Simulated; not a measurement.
# LiBiF6, PBE0: a self-consistent calculation at fixed positions

Program: an electronic-structure code (development build), plane waves with its own PAW datasets. The cell is strained, with displaced atoms. It was generated, and needn't be a real material.

## Input

Lengths are in Å, energies in eV and positions fractional. Keys for the starting density, mixing and convergence are left out.

```yaml
crystal:
  lattice:
    - [5.100189, 0.01199, 0.040787]
    - [-2.539711, 4.403325, 0.006574]
    - [0.029789, -2.911515, 4.63728]
  atoms:
    - { symbol: Li, position: [0.498101, 0.997442, 0.503118] }
    - { symbol: Bi, position: [0.000635, 0.002514, 0.997848] }
    - { symbol: F, position: [0.397711, 0.219648, 0.242935] }
    - { symbol: F, position: [0.031377, 0.431627, 0.24244] }
    - { symbol: F, position: [0.819763, 0.848512, 0.242322] }
    - { symbol: F, position: [0.604163, 0.781906, 0.75505] }
    - { symbol: F, position: [0.970029, 0.571137, 0.753217] }
    - { symbol: F, position: [0.184843, 0.157168, 0.756012] }
kpoints:
  mp_grid: { grid: [3, 3, 2], shift: [0, 0, 0] }
magnetization:
  spin_polarized: false
scf:
  occupations: { method: fermi_dirac, width: 0.0214 }
hamiltonian:
  pseudopotentials: { kind: paw }
  xc: pbe0
basis:
  ecutwfc: 420
```

## Result

The hybrid ran on the mesh above. Its free energy and density were then corrected to a 4×5×4 mesh, by adding the change that a PBE run showed between the two meshes.

- Free energy: -17449.9675 eV per cell, -2181.2459 eV per atom (its zero depends on the PAW datasets)
- Valence electrons: 60
- k-points at the start of the run: 10
- Spin: not polarised

Electrons near each atom are the smooth valence density's integral over a sphere (radii in Å: Li 1.40, Bi 1.40, F 0.96). The spheres may overlap, only waves up to 11 Å⁻¹ are summed, and the values aren't ionic charges.

| Atom | Electrons |
|---|---|
| Li 1 | 2.34 |
| Bi 2 | 14.36 |
| F 3 | 6.81 |
| F 4 | 6.82 |
| F 5 | 6.82 |
| F 6 | 6.82 |
| F 7 | 6.81 |
| F 8 | 6.83 |

Long-wave Fourier components of the smooth valence density, as the integral over the cell of the density times exp(-iG·r), in electrons:

| h k l | d, Å | Re | Im |
|---|---|---|---|
| 0 0 1 | 4.655 | 9.99 | 0.19 |
| 1 0 0 | 4.241 | 15.6 | -0.14 |
| 1 -1 0 | 4.192 | 15.7 | 0.11 |
| 0 1 -1 | 4.190 | 15.3 | -0.38 |
| 0 1 0 | 3.748 | 9.45 | -0.15 |
| 1 -1 1 | 3.739 | 9.99 | 0.27 |
| 1 0 -1 | 3.704 | 10.0 | -0.02 |
| 1 0 1 | 2.767 | 10.3 | -0.05 |
| 1 -1 -1 | 2.726 | 10.4 | 0.01 |
| 0 1 -2 | 2.721 | 10.5 | -0.34 |
| 1 1 -1 | 2.552 | -5.36 | 0.26 |
| 2 -1 0 | 2.550 | -5.04 | 0.10 |
| 1 -2 1 | 2.542 | -4.28 | -0.18 |
| 0 1 1 | 2.372 | -1.26 | -0.14 |

This state isn't known to be the ground state.
